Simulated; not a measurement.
# Na6As2, a composed functional: a self-consistent calculation at fixed positions

Program: an electronic-structure code (development build), plane waves with its own PAW datasets. The cell is a known structure type with other elements put in, then strained and with its atoms displaced. It was generated, and needn't be a real material.

## Input

Lengths are in Å, energies in eV and positions fractional. Keys for the starting density, mixing and convergence are left out.

```yaml
crystal:
  lattice:
    - [2.555827, 4.384448, 0.019093]
    - [-2.510436, 4.358241, 0.033757]
    - [-0.026026, 0.054154, 8.917039]
  atoms:
    - { symbol: Na, position: [0.002282, 0.008937, 0.248644] }
    - { symbol: Na, position: [0.996596, 0.997146, 0.747608] }
    - { symbol: Na, position: [0.328138, 0.331343, 0.577263] }
    - { symbol: Na, position: [0.669502, 0.65595, 0.073711] }
    - { symbol: Na, position: [0.330204, 0.338343, 0.913427] }
    - { symbol: Na, position: [0.663777, 0.666061, 0.417313] }
    - { symbol: As, position: [0.33273, 0.328782, 0.257801] }
    - { symbol: As, position: [0.68517, 0.669706, 0.745827] }
kpoints:
  mp_grid: { grid: [4, 4, 2], shift: [0.5, 0.0, 0.0] }
magnetization:
  spin_polarized: false
scf:
  occupations: { method: fermi_dirac }
  lower_state_search: "off"
hamiltonian:
  pseudopotentials: { kind: paw }
  xc: { exchange: r2scan, correlation: pbesol }
basis:
  ecutwfc: 500
```

## Result

- Free energy: -18687.9608 eV per cell, -2335.9951 eV per atom (its zero depends on the PAW datasets)
- Energy extrapolated to zero smearing: -18687.9608 eV per cell
- Valence electrons: 84
- k-points at the start of the run: 16
- Spin: not polarised

Electrons near each atom are the smooth valence density's integral over a sphere (radii in Å: Na 1.40, As 1.40). The spheres may overlap, only waves up to 11 Å⁻¹ are summed, and the values aren't ionic charges.

| Atom | Electrons |
|---|---|
| Na 1 | 8.31 |
| Na 2 | 8.32 |
| Na 3 | 8.27 |
| Na 4 | 8.25 |
| Na 5 | 8.25 |
| Na 6 | 8.26 |
| As 7 | 14.04 |
| As 8 | 14.05 |

Long-wave Fourier components of the smooth valence density, as the integral over the cell of the density times exp(-iG·r), in electrons:

| h k l | d, Å | Re | Im |
|---|---|---|---|
| 0 0 1 | 8.916 | -1.17 | 0.35 |
| 0 0 2 | 4.458 | -24.2 | 1.16 |
| 1 0 0 | 4.403 | -10.9 | 0.50 |
| 1 1 0 | 4.371 | -14.1 | 0.12 |
| 0 1 0 | 4.364 | -12.6 | -0.55 |
| 1 0 1 | 3.950 | -8.79 | 1.94 |
| 1 0 -1 | 3.946 | 9.77 | -0.49 |
| 1 1 1 | 3.944 | 7.42 | -1.96 |
| 0 1 1 | 3.937 | -9.63 | 0.39 |
| 1 1 -1 | 3.906 | -5.50 | 0.95 |
| 0 1 -1 | 3.902 | 9.14 | 0.62 |
| 1 1 2 | 3.140 | -10.4 | -1.81 |
| 0 1 2 | 3.136 | -10.2 | -0.28 |
| 1 0 2 | 3.134 | -10.0 | -1.48 |

This state isn't known to be the ground state.
